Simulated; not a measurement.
# Cs4O6Te2, a composed functional: a self-consistent calculation at fixed positions

Program: an electronic-structure code (development build), plane waves with its own PAW datasets. The cell is a known structure type with other elements put in, at an estimated volume. It was generated, and needn't be a real material.

## Input

Lengths are in Å, energies in eV and positions fractional. Keys for the starting density, mixing and convergence are left out.

```yaml
crystal:
  lattice:
    - [3.290345, 5.699041, 0.0]
    - [-3.290345, 5.699041, 0.0]
    - [0.0, 0.0, 7.408647]
  atoms:
    - { symbol: Cs, position: [0.0, 0.0, 0.0] }
    - { symbol: O, position: [0.269, 0.1126, 0.2595] }
    - { symbol: O, position: [0.6184, 0.269, 0.2595] }
    - { symbol: O, position: [0.1126, 0.6184, 0.2595] }
    - { symbol: O, position: [0.731, 0.8874, 0.7405] }
    - { symbol: O, position: [0.3816, 0.731, 0.7405] }
    - { symbol: O, position: [0.8874, 0.3816, 0.7405] }
    - { symbol: Cs, position: [0.3333, 0.3334, 0.6246] }
    - { symbol: Cs, position: [0.6667, 0.6666, 0.3754] }
    - { symbol: Te, position: [0.3333, 0.3334, 0.14428] }
    - { symbol: Te, position: [0.6667, 0.6666, 0.85572] }
    - { symbol: Cs, position: [0.0, 0.0, 0.5] }
kpoints:
  mp_grid: { grid: [3, 3, 3], shift: [0.0, 0.0, 0.5] }
magnetization:
  spin_polarized: false
scf:
  occupations: { method: methfessel_paxton, width: 0.2315 }
  lower_state_search: "off"
hamiltonian:
  pseudopotentials: { kind: paw }
  xc: { exchange: { slater: 0.82, rpw86: 0.18 }, correlation: lda }
basis:
  ecutwfc: 420
```

## Result

- Free energy: -39335.2249 eV per cell, -3277.9354 eV per atom (its zero depends on the PAW datasets)
- Energy extrapolated to zero smearing: -39335.2249 eV per cell
- Valence electrons: 104
- k-points at the start of the run: 14
- Spin: not polarised

Electrons near each atom are the smooth valence density's integral over a sphere (radii in Å: Cs 1.40, O 0.95, Te 1.40). The spheres may overlap, only waves up to 11 Å⁻¹ are summed, and the values aren't ionic charges.

| Atom | Electrons |
|---|---|
| Cs 1 | 6.73 |
| O 2 | 5.64 |
| O 3 | 5.64 |
| O 4 | 5.64 |
| O 5 | 5.64 |
| O 6 | 5.64 |
| O 7 | 5.64 |
| Cs 8 | 6.71 |
| Cs 9 | 6.71 |
| Te 10 | 14.70 |
| Te 11 | 14.70 |
| Cs 12 | 6.73 |

Long-wave Fourier components of the smooth valence density, as the integral over the cell of the density times exp(-iG·r), in electrons:

| h k l | d, Å | Re | Im |
|---|---|---|---|
| 0 0 1 | 7.409 | 5.04 | 0.00 |
| 0 1 0 | 5.699 | -7.83 | 0.00 |
| 1 0 0 | 5.699 | -7.80 | 0.00 |
| 1 1 0 | 5.699 | -7.80 | 0.00 |
| 0 1 1 | 4.517 | -23.8 | 0.00 |
| 0 1 -1 | 4.517 | 16.7 | 0.00 |
| 1 0 1 | 4.517 | -23.8 | 0.00 |
| 1 0 -1 | 4.517 | 16.7 | 0.00 |
| 1 1 1 | 4.517 | 16.7 | 0.00 |
| 1 1 -1 | 4.517 | -23.8 | 0.00 |
| 0 0 2 | 3.704 | -26.7 | 0.00 |
| 1 -1 0 | 3.290 | 24.3 | 0.00 |
| 1 2 0 | 3.290 | 24.3 | 0.00 |
| 2 1 0 | 3.290 | 24.3 | 0.00 |

This state isn't known to be the ground state.
